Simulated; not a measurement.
# Nb2S2, a composed functional: a self-consistent calculation at fixed positions

Program: an electronic-structure code (development build), plane waves with its own PAW datasets. The cell matches entry 1539266 of the Crystallography Open Database, at 0.982 times its volume per atom.

## Input

Lengths are in Å, energies in eV and positions fractional. Keys for the starting density, mixing and convergence are left out.

```yaml
crystal:
  lattice:
    - [3.29980923, 0.0, 0.0]
    - [-1.64990461, 2.8577143, 0.0]
    - [0.0, 0.0, 6.42071313]
  atoms:
    - { symbol: Nb, position: [0.0, 0.0, 0.0] }
    - { symbol: Nb, position: [0.0, 0.0, 0.5] }
    - { symbol: S, position: [0.3333, 0.6667, 0.25] }
    - { symbol: S, position: [0.6666, 0.3333, 0.75] }
kpoints:
  mp_grid: { grid: [4, 4, 2], shift: [0, 0, 0] }
magnetization:
  spin_polarized: false
scf:
  occupations: { method: fermi_dirac }
hamiltonian:
  pseudopotentials: { kind: paw }
  xc: { exchange: pbe, correlation: pbe, exx: { coeff: 0.5, omega: 0.22 } }
basis:
  ecutwfc: 420
```

## Result

The hybrid ran on the mesh above. Its free energy and density were then corrected to a 6×6×3 mesh, by adding the change that a PBE run showed between the two meshes.

- Free energy: -10923.2477 eV per cell, -2730.8119 eV per atom (its zero depends on the PAW datasets)
- Valence electrons: 38
- k-points at the start of the run: 14
- Spin: not polarised

Electrons near each atom are the smooth valence density's integral over a sphere (radii in Å: Nb 1.40, S 1.32). The spheres may overlap, only waves up to 11 Å⁻¹ are summed, and the values aren't ionic charges.

| Atom | Electrons |
|---|---|
| Nb 1 | 11.53 |
| Nb 2 | 11.53 |
| S 3 | 5.85 |
| S 4 | 5.85 |

Long-wave Fourier components of the smooth valence density, as its integral over the cell times exp(-iG·r), in electrons:

| h k l | d, Å | Re | Im |
|---|---|---|---|
| 0 0 2 | 3.210 | 8.71 | 0.00 |
| 1 0 0 | 2.858 | 10.3 | 0.00 |
| 1 -1 0 | 2.858 | 10.3 | 0.00 |
| 0 1 0 | 2.858 | 10.3 | 0.00 |
| 1 0 1 | 2.611 | -3.36 | 0.00 |
| 1 0 -1 | 2.611 | 3.36 | 0.00 |
| 1 -1 1 | 2.611 | 3.36 | 0.00 |
| 1 -1 -1 | 2.611 | -3.36 | 0.00 |
| 0 1 1 | 2.611 | 3.36 | 0.00 |
| 0 1 -1 | 2.611 | -3.36 | 0.00 |
| 1 0 2 | 2.135 | 9.31 | 0.00 |
| 1 0 -2 | 2.135 | 9.31 | 0.00 |
| 1 -1 2 | 2.135 | 9.31 | 0.00 |
| 1 -1 -2 | 2.135 | 9.31 | 0.00 |

This state isn't known to be the ground state.
